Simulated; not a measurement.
# La4As4Cu4S4, r2SCAN +U: a self-consistent calculation at fixed positions

Program: an electronic-structure code (development build), plane waves with its own PAW datasets. The cell is a known structure type with other elements put in, then strained and with its atoms displaced. It was generated, and needn't be a real material.

## Input

Lengths are in Å, energies in eV and positions fractional. Keys for the starting density, mixing and convergence are left out.

```yaml
crystal:
  lattice:
    - [6.27827, -0.037029, 0.053056]
    - [-0.04429, 7.546675, 0.034733]
    - [-0.573881, 0.036994, 7.275214]
  atoms:
    - { symbol: La, position: [0.334043, 0.01721, 0.220568] }
    - { symbol: La, position: [0.648572, 0.541709, 0.301847] }
    - { symbol: La, position: [0.653577, 0.961303, 0.771869] }
    - { symbol: La, position: [0.350857, 0.469196, 0.705873] }
    - { symbol: As, position: [0.103789, 0.447208, 0.270329] }
    - { symbol: As, position: [0.86507, 0.913184, 0.198122] }
    - { symbol: As, position: [0.877809, 0.601616, 0.727607] }
    - { symbol: As, position: [0.112354, 0.106419, 0.774077] }
    - { symbol: Cu, position: [0.030125, 0.658843, 0.049311] }
    - { symbol: Cu, position: [0.925728, 0.165309, 0.460634] }
    - { symbol: Cu, position: [0.923432, 0.346342, 0.948742] }
    - { symbol: Cu, position: [0.077376, 0.857079, 0.555408] }
    - { symbol: S, position: [0.59745, 0.270508, 0.012931] }
    - { symbol: S, position: [0.438209, 0.774847, 0.521553] }
    - { symbol: S, position: [0.401332, 0.7393, 0.99846] }
    - { symbol: S, position: [0.580606, 0.246969, 0.491306] }
kpoints:
  mp_grid: { grid: [3, 3, 3], shift: [0.0, 0.5, 0.0] }
magnetization:
  spin_polarized: false
scf:
  occupations: { method: fermi_dirac, width: 0.0168 }
  lower_state_search: "off"
hamiltonian:
  pseudopotentials: { kind: paw }
  xc: r2scan
  hubbard:
    projectors: all-electron-ortho-atomic
    sites: [{ species: Cu, l: d, u_eff: 5.99 }]
basis:
  ecutwfc: 500
```

## Result

- Free energy: -74680.5537 eV per cell, -4667.5346 eV per atom (its zero depends on the PAW datasets)
- Energy extrapolated to zero smearing: -74680.5502 eV per cell
- Valence electrons: 204
- k-points at the start of the run: 14
- Spin: not polarised

Electrons near each atom are the smooth valence density's integral over a sphere (radii in Å: La 1.40, As 1.40, Cu 1.40, S 1.32). The spheres may overlap, only waves up to 11 Å⁻¹ are summed, and the values aren't ionic charges.

| Atom | Electrons |
|---|---|
| La 1 | 8.16 |
| La 2 | 8.23 |
| La 3 | 8.22 |
| La 4 | 8.18 |
| As 5 | 14.03 |
| As 6 | 13.99 |
| As 7 | 14.07 |
| As 8 | 14.08 |
| Cu 9 | 18.75 |
| Cu 10 | 18.55 |
| Cu 11 | 18.71 |
| Cu 12 | 18.53 |
| S 13 | 5.45 |
| S 14 | 5.60 |
| S 15 | 5.45 |
| S 16 | 5.54 |

Eigenvalues of the Hubbard occupation matrices (for one spin):

- Cu 9 3d: 0.95 0.98 0.98 0.99 0.99
- Cu 10 3d: 0.98 0.98 0.99 0.99 0.99
- Cu 11 3d: 0.97 0.97 0.98 0.99 0.99
- Cu 12 3d: 0.97 0.98 0.99 0.99 0.99

Long-wave Fourier components of the smooth valence density, as its integral over the cell times exp(-iG·r), in electrons:

| h k l | d, Å | Re | Im |
|---|---|---|---|
| 0 1 0 | 7.546 | -1.13 | 3.02 |
| 0 0 1 | 7.280 | 0.30 | 2.79 |
| 1 0 0 | 6.263 | 68.3 | 7.32 |
| 0 1 1 | 5.264 | -21.2 | 5.07 |
| 0 1 -1 | 5.215 | -26.2 | -0.03 |
| 1 0 -1 | 4.921 | 3.28 | 3.76 |
| 1 -1 0 | 4.846 | -10.4 | -2.46 |
| 1 1 0 | 4.793 | 6.60 | -2.85 |
| 1 0 1 | 4.591 | 6.40 | 6.01 |
| 1 -1 -1 | 4.151 | -34.4 | -8.85 |
| 1 1 -1 | 4.094 | -46.2 | 1.35 |
| 1 -1 1 | 3.926 | -15.2 | 1.74 |
| 1 1 1 | 3.918 | -15.7 | 5.26 |
| 0 2 0 | 3.773 | 2.66 | -0.69 |

This state isn't known to be the ground state.
